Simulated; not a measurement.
# Sc2Al2O2C2, a composed functional: a self-consistent calculation at fixed positions

Program: an electronic-structure code (development build), plane waves with its own PAW datasets. The cell is strained, with displaced atoms. It was generated, and needn't be a real material.

## Input

Lengths are in Å, energies in eV and positions fractional. Keys for the starting density, mixing and convergence are left out.

```yaml
crystal:
  lattice:
    - [1.634541, 2.867015, 0.054565]
    - [-1.645623, 2.873413, -0.025306]
    - [0.24965, -1.861456, 9.964015]
  atoms:
    - { symbol: Sc, position: [0.016409, 0.961434, 0.994227] }
    - { symbol: Sc, position: [0.480598, 0.497492, 0.502839] }
    - { symbol: Al, position: [0.768202, 0.673161, 0.218483] }
    - { symbol: Al, position: [0.27506, 0.21193, 0.773276] }
    - { symbol: O, position: [0.215731, 0.201436, 0.605953] }
    - { symbol: O, position: [0.82703, 0.807768, 0.398239] }
    - { symbol: C, position: [0.627527, 0.617982, 0.857992] }
    - { symbol: C, position: [0.374963, 0.411879, 0.156021] }
kpoints:
  mp_grid: { grid: [6, 6, 2], shift: [0.0, 0.5, 0.0] }
magnetization:
  spin_polarized: false
scf:
  occupations: { method: fermi_dirac, width: 0.0179 }
  lower_state_search: "off"
hamiltonian:
  pseudopotentials: { kind: paw }
  xc: { exchange: b88, correlation: lda }
total_charge: -1
basis:
  ecutwfc: 420
```

## Result

- Free energy: -7095.5877 eV per cell, -886.9485 eV per atom (its zero depends on the PAW datasets)
- Energy extrapolated to zero smearing: -7095.5859 eV per cell
- Valence electrons: 49
- k-points at the start of the run: 36
- Spin: not polarised

Electrons near each atom are the smooth valence density's integral over a sphere (radii in Å: Sc 1.40, Al 1.40, O 0.95, C 1.06). The spheres may overlap, only waves up to 11 Å⁻¹ are summed, and the values aren't ionic charges.

| Atom | Electrons |
|---|---|
| Sc 1 | 9.97 |
| Sc 2 | 10.10 |
| Al 3 | 3.46 |
| Al 4 | 3.58 |
| O 5 | 5.94 |
| O 6 | 5.88 |
| C 7 | 4.03 |
| C 8 | 4.08 |

Long-wave Fourier components of the smooth valence density, as its integral over the cell times exp(-iG·r), in electrons:

| h k l | d, Å | Re | Im |
|---|---|---|---|
| 0 0 1 | 9.964 | -3.74 | 0.47 |
| 0 0 2 | 4.982 | 15.1 | 0.27 |
| 0 0 3 | 3.321 | -2.58 | 1.63 |
| 1 1 -1 | 2.854 | -1.56 | -0.37 |
| 1 0 0 | 2.841 | -0.48 | -1.80 |
| 0 1 0 | 2.828 | -1.32 | 1.63 |
| 1 1 0 | 2.824 | 5.22 | 2.59 |
| 0 1 -1 | 2.820 | 3.98 | 1.28 |
| 1 0 -1 | 2.767 | 4.67 | 1.01 |
| 1 0 1 | 2.699 | 10.2 | 0.00 |
| 1 1 -2 | 2.670 | 11.0 | 1.08 |
| 0 1 1 | 2.631 | 10.1 | 2.26 |
| 0 1 -2 | 2.612 | 11.7 | 0.52 |
| 1 1 1 | 2.598 | 11.8 | -1.79 |

This state isn't known to be the ground state.
